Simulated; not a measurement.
# Zn2Al4Se8, a composed functional: a self-consistent calculation at fixed positions

Program: an electronic-structure code (development build), plane waves with its own PAW datasets. The cell is a crystal's, with a point defect. It was generated, and needn't be a real material.

## Input

Lengths are in Å, energies in eV and positions fractional. Keys for the starting density, mixing and convergence are left out.

```yaml
crystal:
  lattice:
    - [-2.764788, 2.865729, 5.333128]
    - [5.473152, -0.161642, 0.053121]
    - [2.441503, 8.569971, -5.482601]
  atoms:
    - { symbol: Zn, position: [0.009314, 0.992893, 0.001064] }
    - { symbol: Zn, position: [0.492428, 0.000214, 0.503896] }
    - { symbol: Al, position: [0.126425, 0.252148, 0.635671] }
    - { symbol: Al, position: [0.615956, 0.256327, 0.131124] }
    - { symbol: Se, position: [0.33256, 0.375692, 0.066336] }
    - { symbol: Se, position: [0.828016, 0.383834, 0.570143] }
    - { symbol: Se, position: [0.176514, 0.113379, 0.424771] }
    - { symbol: Se, position: [0.668594, 0.110388, 0.932838] }
    - { symbol: Se, position: [0.076566, 0.865576, 0.813556] }
    - { symbol: Se, position: [0.556633, 0.880336, 0.301277] }
    - { symbol: Al, position: [0.429687, 0.632493, 0.696479] }
    - { symbol: Se, position: [0.938175, 0.620256, 0.188571] }
    - { symbol: Se, position: [0.239335, 0.494544, 0.250055] }
    - { symbol: Al, position: [0.73793, 0.499761, 0.752697] }
kpoints:
  mp_grid: { grid: [3, 4, 2], shift: [0.5, 0.0, 0.5] }
magnetization:
  spin_polarized: false
scf:
  occupations: { method: gaussian, width: 0.015 }
  lower_state_search: "off"
hamiltonian:
  pseudopotentials: { kind: paw }
  xc: { exchange: r2scan, correlation: pbesol }
basis:
  ecutwfc: 500
```

## Result

- Free energy: -52707.0601 eV per cell, -3764.7900 eV per atom (its zero depends on the PAW datasets)
- Energy extrapolated to zero smearing: -52707.0601 eV per cell
- Valence electrons: 164
- k-points at the start of the run: 12
- Spin: not polarised

Electrons near each atom are the smooth valence density's integral over a sphere (radii in Å: Zn 1.40, Al 1.40, Se 1.40). The spheres may overlap, only waves up to 11 Å⁻¹ are summed, and the values aren't ionic charges.

| Atom | Electrons |
|---|---|
| Zn 1 | 11.31 |
| Zn 2 | 11.38 |
| Al 3 | 2.25 |
| Al 4 | 2.44 |
| Se 5 | 15.30 |
| Se 6 | 15.27 |
| Se 7 | 15.09 |
| Se 8 | 15.13 |
| Se 9 | 15.24 |
| Se 10 | 15.22 |
| Al 11 | 2.14 |
| Se 12 | 15.25 |
| Se 13 | 15.15 |
| Al 14 | 2.28 |

Long-wave Fourier components of the smooth valence density, as its integral over the cell times exp(-iG·r), in electrons:

| h k l | d, Å | Re | Im |
|---|---|---|---|
| 0 0 1 | 10.203 | 6.54 | -24.9 |
| 1 0 0 | 6.016 | 10.5 | -10.5 |
| 1 0 -1 | 5.395 | 27.9 | -11.0 |
| 0 0 2 | 5.101 | 8.67 | 4.34 |
| 1 0 1 | 4.993 | -8.53 | 10.1 |
| 0 1 0 | 4.912 | 14.4 | -9.24 |
| 1 -1 0 | 4.881 | -8.09 | -3.17 |
| 1 -1 -1 | 4.840 | -2.34 | 5.89 |
| 0 1 1 | 4.713 | 3.89 | 22.0 |
| 0 1 -1 | 4.186 | -8.11 | -13.9 |
| 1 0 -2 | 4.072 | -13.9 | 14.4 |
| 1 -1 1 | 4.066 | 41.8 | -4.73 |
| 1 -1 -2 | 3.997 | 10.7 | -9.54 |
| 0 1 2 | 3.840 | 18.4 | 6.10 |

This state isn't known to be the ground state.
